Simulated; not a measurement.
# NH4, r2SCAN: a self-consistent calculation at fixed positions

Program: an electronic-structure code (development build), plane waves with its own PAW datasets. The system is an isolated atom, molecule or cluster in a periodic box.

## Input

Lengths are in Å, energies in eV and positions fractional. Keys for the starting density, mixing and convergence are left out.

```yaml
crystal:
  lattice:
    - [9.416752, 0.0, 0.0]
    - [0.0, 9.407434, 0.0]
    - [0.0, 0.0, 9.515227]
  atoms:
    - { symbol: "N", position: [0.515648426, 0.481583296, 0.511809238] }
    - { symbol: H, position: [0.492224445, 0.575757899, 0.557458209] }
    - { symbol: H, position: [0.423822281, 0.427777549, 0.488831772] }
    - { symbol: H, position: [0.576177719, 0.424242101, 0.580563923] }
    - { symbol: H, position: [0.571025219, 0.499064269, 0.419436077] }
kpoints:
  mp_grid: { grid: [1, 1, 1], shift: [0.0, 0.0, 0.0] }
magnetization:
  spin_polarized: false
scf:
  occupations: { method: gaussian, width: 0.0668 }
  lower_state_search: "off"
hamiltonian:
  pseudopotentials: { kind: paw }
  xc: r2scan
total_charge: -1
basis:
  ecutwfc: 500
```

## Result

- Free energy: -449.6470 eV per cell, -89.9294 eV per atom (its zero depends on the PAW datasets)
- Energy extrapolated to zero smearing: -449.6470 eV per cell
- Valence electrons: 10
- k-points at the start of the run: 1
- Spin: not polarised

Electrons near each atom are the smooth valence density's integral over a sphere (radii in Å: N 1.02, H 0.66). The spheres may overlap, only waves up to 11 Å⁻¹ are summed, and the values aren't ionic charges.

| Atom | Electrons |
|---|---|
| N 1 | 5.66 |
| H 2 | 0.95 |
| H 3 | 0.92 |
| H 4 | 0.93 |
| H 5 | 0.91 |

Long-wave Fourier components of the smooth valence density, as its integral over the cell times exp(-iG·r), in electrons:

| h k l | d, Å | Re | Im |
|---|---|---|---|
| 0 0 1 | 9.515 | -8.19 | 0.62 |
| 1 0 0 | 9.417 | -8.16 | 0.83 |
| 0 1 0 | 9.407 | -8.16 | -0.97 |
| 1 0 1 | 6.693 | 7.24 | -1.24 |
| 1 0 -1 | 6.693 | 7.35 | -0.10 |
| 0 1 1 | 6.690 | 7.35 | 0.37 |
| 0 1 -1 | 6.690 | 7.22 | 1.36 |
| 1 1 0 | 6.655 | 7.34 | 0.04 |
| 1 -1 0 | 6.655 | 7.19 | -1.56 |
| 1 1 1 | 5.454 | -6.72 | 0.46 |
| 1 1 -1 | 5.454 | -6.70 | -0.67 |
| 1 -1 1 | 5.454 | -6.53 | 1.76 |
| 1 -1 -1 | 5.454 | -6.68 | 1.00 |
| 0 0 2 | 4.758 | 6.19 | -0.99 |

This state isn't known to be the ground state.
